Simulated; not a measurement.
# GeCsI3, r2SCAN: a self-consistent calculation at fixed positions

Program: an electronic-structure code (development build), plane waves with its own PAW datasets. The cell is a known structure type with other elements put in, at an estimated volume, with no exact symmetry. It was generated, and needn't be a real material.

## Input

Lengths are in Å, energies in eV and positions fractional. Keys for the starting density, mixing and convergence are left out.

```yaml
crystal:
  lattice:
    - [6.11183078, 0.11588296, 0.04453634]
    - [0.11588296, 6.28374191, -0.0501764]
    - [0.04453634, -0.0501764, 6.14569414]
  atoms:
    - { symbol: Ge, position: [0.057154, 0.979082, 0.012289] }
    - { symbol: Cs, position: [0.496334, 0.529847, 0.482506] }
    - { symbol: I, position: [0.505372, 0.017372, 0.003245] }
    - { symbol: I, position: [0.000689, 0.587798, 0.025996] }
    - { symbol: I, position: [0.100503, 0.977964, 0.482945] }
kpoints:
  mp_grid: { grid: [3, 3, 3], shift: [0.0, 0.0, 0.0] }
magnetization:
  spin_polarized: false
scf:
  occupations: { method: fermi_dirac }
  lower_state_search: "off"
hamiltonian:
  pseudopotentials: { kind: paw }
  xc: r2scan
basis:
  ecutwfc: 500
```

## Result

- Free energy: -32577.1514 eV per cell, -6515.4303 eV per atom (its zero depends on the PAW datasets)
- Energy extrapolated to zero smearing: -32577.1514 eV per cell
- Valence electrons: 74
- k-points at the start of the run: 14
- Spin: not polarised

Electrons near each atom are the smooth valence density's integral over a sphere (radii in Å: Ge 1.40, Cs 1.40, I 1.40). The spheres may overlap, only waves up to 11 Å⁻¹ are summed, and the values aren't ionic charges.

| Atom | Electrons |
|---|---|
| Ge 1 | 12.63 |
| Cs 2 | 6.67 |
| I 3 | 15.10 |
| I 4 | 15.17 |
| I 5 | 15.10 |

Long-wave Fourier components of the smooth valence density, as its integral over the cell times exp(-iG·r), in electrons:

| h k l | d, Å | Re | Im |
|---|---|---|---|
| 0 1 0 | 6.280 | 22.8 | 11.1 |
| 0 0 1 | 6.145 | 20.5 | -5.96 |
| 1 0 0 | 6.108 | 17.0 | -12.8 |
| 1 1 0 | 4.463 | 3.54 | -0.81 |
| 0 1 -1 | 4.429 | 3.78 | 4.19 |
| 1 0 1 | 4.365 | 3.76 | 1.00 |
| 0 1 1 | 4.356 | 6.75 | 3.87 |
| 1 0 -1 | 4.300 | 6.02 | 7.38 |
| 1 -1 0 | 4.299 | 0.17 | -20.9 |
| 1 1 -1 | 3.612 | -25.6 | 12.0 |
| 1 1 1 | 3.610 | -25.2 | 11.0 |
| 1 -1 1 | 3.559 | -26.3 | -4.68 |
| 1 -1 -1 | 3.487 | -21.6 | -4.26 |
| 0 2 0 | 3.140 | 37.5 | -7.60 |

This state isn't known to be the ground state.
